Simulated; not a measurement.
# Pb6Ce2, r2SCAN: a self-consistent calculation at fixed positions

Program: an electronic-structure code (development build), plane waves with its own PAW datasets. The cell matches entry 1525520 of the Crystallography Open Database, at 1.031 times its volume per atom.

## Input

Lengths are in Å, energies in eV and positions fractional. Keys for the starting density, mixing and convergence are left out.

```yaml
crystal:
  lattice:
    - [4.92316678, 4.92316678, 0.0]
    - [4.92316678, -4.92316678, 0.0]
    - [0.0, 0.0, 4.92316678]
  atoms:
    - { symbol: Pb, position: [0.25, 0.75, 0.5] }
    - { symbol: Pb, position: [0.75, 0.25, 0.5] }
    - { symbol: Pb, position: [0.25, 0.25, 0.5] }
    - { symbol: Pb, position: [0.75, 0.75, 0.5] }
    - { symbol: Pb, position: [0.0, 0.5, 0.0] }
    - { symbol: Pb, position: [0.5, 0.0, 0.0] }
    - { symbol: Ce, position: [0.0, 0.0, 0.0], spin: 1.0 }
    - { symbol: Ce, position: [0.5, 0.5, 0.0], spin: -1.0 }
kpoints:
  mp_grid: { grid: [3, 3, 4], shift: [0.5, 0.5, 0.5] }
magnetization:
  spin_polarized: true
scf:
  occupations: { method: fermi_dirac, width: 0.0543 }
hamiltonian:
  pseudopotentials: { kind: paw }
  xc: r2scan
basis:
  ecutwfc: 500
```

## Result

- Free energy: -84708.4422 eV per cell, -10588.5553 eV per atom (its zero depends on the PAW datasets)
- Energy extrapolated to zero smearing: -84708.4096 eV per cell
- Valence electrons: 108
- k-points at the start of the run: 6
- Spin: collinear
- Total spin moment of the cell: about 0.0 μB

Electrons near each atom are the smooth valence density's integral over a sphere (radii in Å: Pb 1.40, Ce 1.40). The spheres may overlap, only waves up to 11 Å⁻¹ are summed, and the values aren't ionic charges. The spin moments are the program's own, from other spheres that don't overlap.

| Atom | Electrons | Spin moment, μB |
|---|---|---|
| Pb 1 | 12.06 | 0.00 |
| Pb 2 | 12.06 | 0.00 |
| Pb 3 | 12.06 | 0.00 |
| Pb 4 | 12.06 | 0.00 |
| Pb 5 | 12.06 | 0.00 |
| Pb 6 | 12.06 | 0.00 |
| Ce 7 | 9.30 | 1.16 |
| Ce 8 | 9.30 | -1.16 |

Long-wave Fourier components of the smooth valence density, as its integral over the cell times exp(-iG·r), in electrons:

| h k l | d, Å | Re | Im |
|---|---|---|---|
| 0 0 1 | 4.923 | -5.49 | 0.00 |
| 1 1 0 | 4.923 | -5.47 | 0.00 |
| 1 -1 0 | 4.923 | -5.47 | 0.00 |
| 0 2 0 | 3.481 | -6.03 | 0.00 |
| 1 1 1 | 3.481 | -6.05 | 0.00 |
| 1 1 -1 | 3.481 | -6.05 | 0.00 |
| 1 -1 1 | 3.481 | -6.05 | 0.00 |
| 1 -1 -1 | 3.481 | -6.05 | 0.00 |
| 2 0 0 | 3.481 | -6.03 | 0.00 |
| 0 2 1 | 2.842 | 50.6 | 0.00 |
| 0 2 -1 | 2.842 | 50.6 | 0.00 |
| 2 0 1 | 2.842 | 50.6 | 0.00 |
| 2 0 -1 | 2.842 | 50.6 | 0.00 |
| 0 0 2 | 2.462 | 41.4 | 0.00 |

This state isn't known to be the ground state. An open f shell has many self-consistent states, and a run often ends in a higher one.
